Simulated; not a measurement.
# Mn2O4H4, r2SCAN +U: a self-consistent calculation at fixed positions

Program: an electronic-structure code (development build), plane waves with its own PAW datasets. The cell is a known structure type with other elements put in, at an estimated volume. It was generated, and needn't be a real material.

## Input

Lengths are in Å, energies in eV and positions fractional. Keys for the starting density, mixing and convergence are left out.

```yaml
crystal:
  lattice:
    - [0.0, 5.38549931, 0.0]
    - [3.10932285, 0.0, 0.0]
    - [0.0, 0.0, 4.71643199]
  symmetry: { detect: false, time_reversal: true }
  atoms:
    - { symbol: Mn, position: [0.0, 0.0, 0.0], spin: 4.5 }
    - { symbol: Mn, position: [0.5, 0.5, 0.0], spin: 4.5 }
    - { symbol: O, position: [0.33335, 0.99995, 0.2216] }
    - { symbol: O, position: [0.83335, 0.49995, 0.2216] }
    - { symbol: O, position: [0.16665, 0.50005, 0.7784] }
    - { symbol: O, position: [0.66665, 5.0e-05, 0.7784] }
    - { symbol: H, position: [0.33335, 0.99995, 0.4303] }
    - { symbol: H, position: [0.83335, 0.49995, 0.4303] }
    - { symbol: H, position: [0.16665, 0.50005, 0.5697] }
    - { symbol: H, position: [0.66665, 5.0e-05, 0.5697] }
kpoints:
  mp_grid: { grid: [4, 6, 4], shift: [0.0, 0.0, 0.5] }
magnetization:
  spin_polarized: true
scf:
  occupations: { method: gaussian, width: 0.122 }
  lower_state_search: standard
hamiltonian:
  pseudopotentials: { kind: paw }
  xc: r2scan
  hubbard:
    projectors: all-electron-ortho-atomic
    sites: [{ species: Mn, l: d, u_eff: 6.49 }]
basis:
  ecutwfc: 500
```

## Result

- Free energy: -10147.0072 eV per cell, -1014.7007 eV per atom (its zero depends on the PAW datasets)
- Energy extrapolated to zero smearing: -10147.0072 eV per cell
- Valence electrons: 58
- k-points at the start of the run: 48
- Spin: collinear
- Total spin moment of the cell: about 0.0 μB

Electrons near each atom are the smooth valence density's integral over a sphere (radii in Å: Mn 1.40, O 0.95, H 0.66). The spheres may overlap, only waves up to 11 Å⁻¹ are summed, and the values aren't ionic charges. The spin moments are the program's own, from other spheres that don't overlap.

| Atom | Electrons | Spin moment, μB |
|---|---|---|
| Mn 1 | 14.57 | -4.21 |
| Mn 2 | 14.57 | 4.21 |
| O 3 | 5.96 | 0.01 |
| O 4 | 5.96 | -0.01 |
| O 5 | 5.96 | -0.01 |
| O 6 | 5.96 | 0.01 |
| H 7 | 1.02 | 0.00 |
| H 8 | 1.02 | 0.00 |
| H 9 | 1.02 | 0.00 |
| H 10 | 1.02 | 0.00 |

Long-wave Fourier components of the smooth valence density, as its integral over the cell times exp(-iG·r), in electrons:

| h k l | d, Å | Re | Im |
|---|---|---|---|
| 0 0 1 | 4.716 | 26.4 | 0.00 |
| 1 1 0 | 2.693 | 10.1 | 0.00 |
| 1 -1 0 | 2.693 | 10.1 | 0.00 |
| 2 0 0 | 2.693 | 10.1 | 0.00 |
| 0 0 2 | 2.358 | 4.28 | 0.00 |
| 1 1 1 | 2.338 | 3.69 | 0.00 |
| 1 1 -1 | 2.338 | 30.3 | 0.00 |
| 1 -1 1 | 2.338 | 3.70 | 0.00 |
| 1 -1 -1 | 2.338 | 30.3 | 0.00 |
| 2 0 1 | 2.338 | 30.3 | 0.00 |
| 2 0 -1 | 2.338 | 3.70 | 0.00 |
| 1 1 2 | 1.774 | 15.6 | 0.00 |
| 1 1 -2 | 1.774 | 20.3 | 0.00 |
| 1 -1 2 | 1.774 | 15.6 | 0.00 |

This state isn't known to be the ground state.
